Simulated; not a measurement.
# Cl6Si2, PBE: a self-consistent calculation at fixed positions

Program: an electronic-structure code (development build), plane waves with its own PAW datasets. The cell is a known structure type with other elements put in, then strained and with its atoms displaced. It was generated, and needn't be a real material.

## Input

Lengths are in Å, energies in eV and positions fractional. Keys for the starting density, mixing and convergence are left out.

```yaml
crystal:
  lattice:
    - [3.14427, 5.390524, -0.042938]
    - [3.124885, -5.379283, 0.035643]
    - [2.257833, 0.052944, -6.67537]
  atoms:
    - { symbol: Cl, position: [0.761215, 0.740402, 0.734626] }
    - { symbol: Cl, position: [0.240076, 0.245791, 0.286534] }
    - { symbol: Cl, position: [0.40761, 0.112217, 0.781181] }
    - { symbol: Cl, position: [0.870553, 0.558792, 0.225405] }
    - { symbol: Cl, position: [0.546065, 0.891157, 0.257355] }
    - { symbol: Cl, position: [0.087537, 0.391624, 0.818765] }
    - { symbol: Si, position: [0.490326, 0.469845, 0.659522] }
    - { symbol: Si, position: [0.565241, 0.570588, 0.317955] }
kpoints:
  mp_grid: { grid: [4, 4, 3], shift: [0.5, 0.5, 0.5] }
magnetization:
  spin_polarized: false
scf:
  occupations: { method: fermi_dirac }
  lower_state_search: "off"
hamiltonian:
  pseudopotentials: { kind: paw }
  xc: pbe
basis:
  ecutwfc: 420
```

## Result

- Free energy: -7756.6798 eV per cell, -969.5850 eV per atom (its zero depends on the PAW datasets)
- Energy extrapolated to zero smearing: -7756.6798 eV per cell
- Valence electrons: 50
- k-points at the start of the run: 24
- Spin: not polarised

Electrons near each atom are the smooth valence density's integral over a sphere (radii in Å: Cl 1.28, Si 1.40). The spheres may overlap, only waves up to 11 Å⁻¹ are summed, and the values aren't ionic charges.

| Atom | Electrons |
|---|---|
| Cl 1 | 6.35 |
| Cl 2 | 6.24 |
| Cl 3 | 6.30 |
| Cl 4 | 6.34 |
| Cl 5 | 6.27 |
| Cl 6 | 6.17 |
| Si 7 | 4.17 |
| Si 8 | 4.32 |

Long-wave Fourier components of the smooth valence density, as its integral over the cell times exp(-iG·r), in electrons:

| h k l | d, Å | Re | Im |
|---|---|---|---|
| 0 0 1 | 6.672 | -0.43 | -0.53 |
| 1 -1 0 | 5.384 | 7.44 | -1.32 |
| 0 1 0 | 5.202 | -5.81 | -1.16 |
| 1 0 0 | 5.196 | -5.31 | 0.35 |
| 1 0 1 | 4.830 | 5.10 | 0.50 |
| 0 1 1 | 4.789 | 2.67 | -0.98 |
| 1 -1 1 | 4.221 | -3.55 | 1.88 |
| 1 -1 -1 | 4.161 | -5.50 | -1.27 |
| 0 1 -1 | 3.645 | -1.93 | -1.61 |
| 1 0 -1 | 3.624 | 2.07 | -1.79 |
| 0 0 2 | 3.336 | -22.6 | 4.55 |
| 1 0 2 | 3.268 | 7.83 | -0.74 |
| 0 1 2 | 3.242 | 5.83 | 0.02 |
| 1 1 1 | 3.108 | -6.58 | -0.10 |

This state isn't known to be the ground state.
